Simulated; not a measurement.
# NCu2, r2SCAN0: a self-consistent calculation at fixed positions

Program: an electronic-structure code (development build), plane waves with its own PAW datasets. The cell is a known structure type with other elements put in, at an estimated volume. It was generated, and needn't be a real material.

## Input

Lengths are in Å, energies in eV and positions fractional. Keys for the starting density, mixing and convergence are left out.

```yaml
crystal:
  lattice:
    - [1.82840539, 3.16689035, 0.0]
    - [-1.82840539, 3.16689035, 0.0]
    - [0.0, 0.0, 3.21412264]
  atoms:
    - { symbol: "N", position: [0.0, 0.0, 0.0] }
    - { symbol: Cu, position: [0.3333, 0.3334, 0.5], spin: 1.0 }
    - { symbol: Cu, position: [0.6666, 0.6667, 0.5], spin: -1.0 }
kpoints:
  mp_grid: { grid: [6, 6, 6], shift: [0, 0, 0] }
magnetization:
  spin_polarized: true
scf:
  occupations: { method: methfessel_paxton, width: 0.0171 }
hamiltonian:
  pseudopotentials: { kind: paw }
  xc: r2scan0
basis:
  ecutwfc: 500
```

## Result

- Free energy: -13636.5838 eV per cell, -4545.5279 eV per atom (its zero depends on the PAW datasets)
- Energy extrapolated to zero smearing: -13636.5838 eV per cell
- Valence electrons: 43
- k-points at the start of the run: 80
- Spin: collinear
- Total spin moment of the cell: about 1.1 μB

Electrons near each atom are the smooth valence density's integral over a sphere (radii in Å: N 1.02, Cu 1.40). The spheres may overlap, only waves up to 11 Å⁻¹ are summed, and the values aren't ionic charges. The spin moments are the program's own, from other spheres that don't overlap.

| Atom | Electrons | Spin moment, μB |
|---|---|---|
| N 1 | 4.32 | 1.20 |
| Cu 2 | 18.86 | 0.06 |
| Cu 3 | 18.86 | 0.06 |

Long-wave Fourier components of the smooth valence density, as its integral over the cell times exp(-iG·r), in electrons:

| h k l | d, Å | Re | Im |
|---|---|---|---|
| 0 0 1 | 3.214 | -26.6 | 0.00 |
| 0 1 0 | 3.167 | -11.5 | 0.00 |
| 1 0 0 | 3.167 | -11.5 | 0.00 |
| 1 1 0 | 3.167 | -11.5 | 0.00 |
| 0 1 1 | 2.256 | 14.9 | 0.00 |
| 0 1 -1 | 2.256 | 14.9 | 0.00 |
| 1 0 1 | 2.256 | 14.9 | 0.00 |
| 1 0 -1 | 2.256 | 14.9 | 0.00 |
| 1 1 1 | 2.256 | 14.9 | 0.00 |
| 1 1 -1 | 2.256 | 14.9 | 0.00 |
| 1 -1 0 | 1.828 | 22.9 | 0.01 |
| 1 2 0 | 1.828 | 23.0 | -0.01 |
| 2 1 0 | 1.828 | 23.0 | 0.01 |
| 0 0 2 | 1.607 | 20.2 | 0.00 |

This state isn't known to be the ground state.
